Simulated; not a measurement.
# Na, a composed functional: a self-consistent calculation at fixed positions

Program: an electronic-structure code (development build), plane waves with its own PAW datasets. The cell is a slab in vacuum. It was generated, and needn't be a real material.

## Input

Lengths are in Å, energies in eV and positions fractional. Keys for the starting density, mixing and convergence are left out.

```yaml
crystal:
  lattice:
    - [3.768832, 0.0, 0.0]
    - [-1.226612, 3.476454, 0.0]
    - [0.0, 0.0, 17.0]
  atoms:
    - { symbol: Na, position: [0.197917, 0.714226, 0.5] }
kpoints:
  mp_grid: { grid: [5, 5, 1], shift: [0.0, 0.0, 0.0] }
magnetization:
  spin_polarized: false
scf:
  occupations: { method: fermi_dirac }
  lower_state_search: "off"
hamiltonian:
  pseudopotentials: { kind: paw }
  xc: { exchange: slater, correlation: pbe }
efield:
  axis: 3
  dipole_correction: true
basis:
  ecutwfc: 420
```

## Result

- Free energy: -1454.5025 eV per cell, -1454.5025 eV per atom (its zero depends on the PAW datasets)
- Energy extrapolated to zero smearing: -1454.4829 eV per cell
- Valence electrons: 9
- k-points at the start of the run: 13
- Spin: not polarised

Electrons near each atom are the smooth valence density's integral over a sphere (radii in Å: Na 1.40). The spheres may overlap, only waves up to 11 Å⁻¹ are summed, and the values aren't ionic charges.

| Atom | Electrons |
|---|---|
| Na 1 | 8.17 |

Long-wave Fourier components of the smooth valence density, as its integral over the cell times exp(-iG·r), in electrons:

| h k l | d, Å | Re | Im |
|---|---|---|---|
| 0 0 1 | 17.000 | -8.86 | 0.00 |
| 0 0 2 | 8.500 | 8.48 | 0.00 |
| 0 0 3 | 5.667 | -8.00 | 0.00 |
| 0 0 4 | 4.250 | 7.49 | 0.00 |
| 1 0 0 | 3.554 | 2.24 | -6.60 |
| 1 0 1 | 3.479 | -2.23 | 6.56 |
| 1 0 -1 | 3.479 | -2.23 | 6.56 |
| 0 1 0 | 3.477 | -1.54 | 6.75 |
| 0 1 1 | 3.406 | 1.54 | -6.72 |
| 0 1 -1 | 3.406 | 1.54 | -6.72 |
| 0 0 5 | 3.400 | -7.00 | 0.00 |
| 1 0 2 | 3.279 | 2.19 | -6.46 |
| 1 0 -2 | 3.279 | 2.19 | -6.46 |
| 0 1 2 | 3.218 | -1.51 | 6.60 |

This state isn't known to be the ground state.
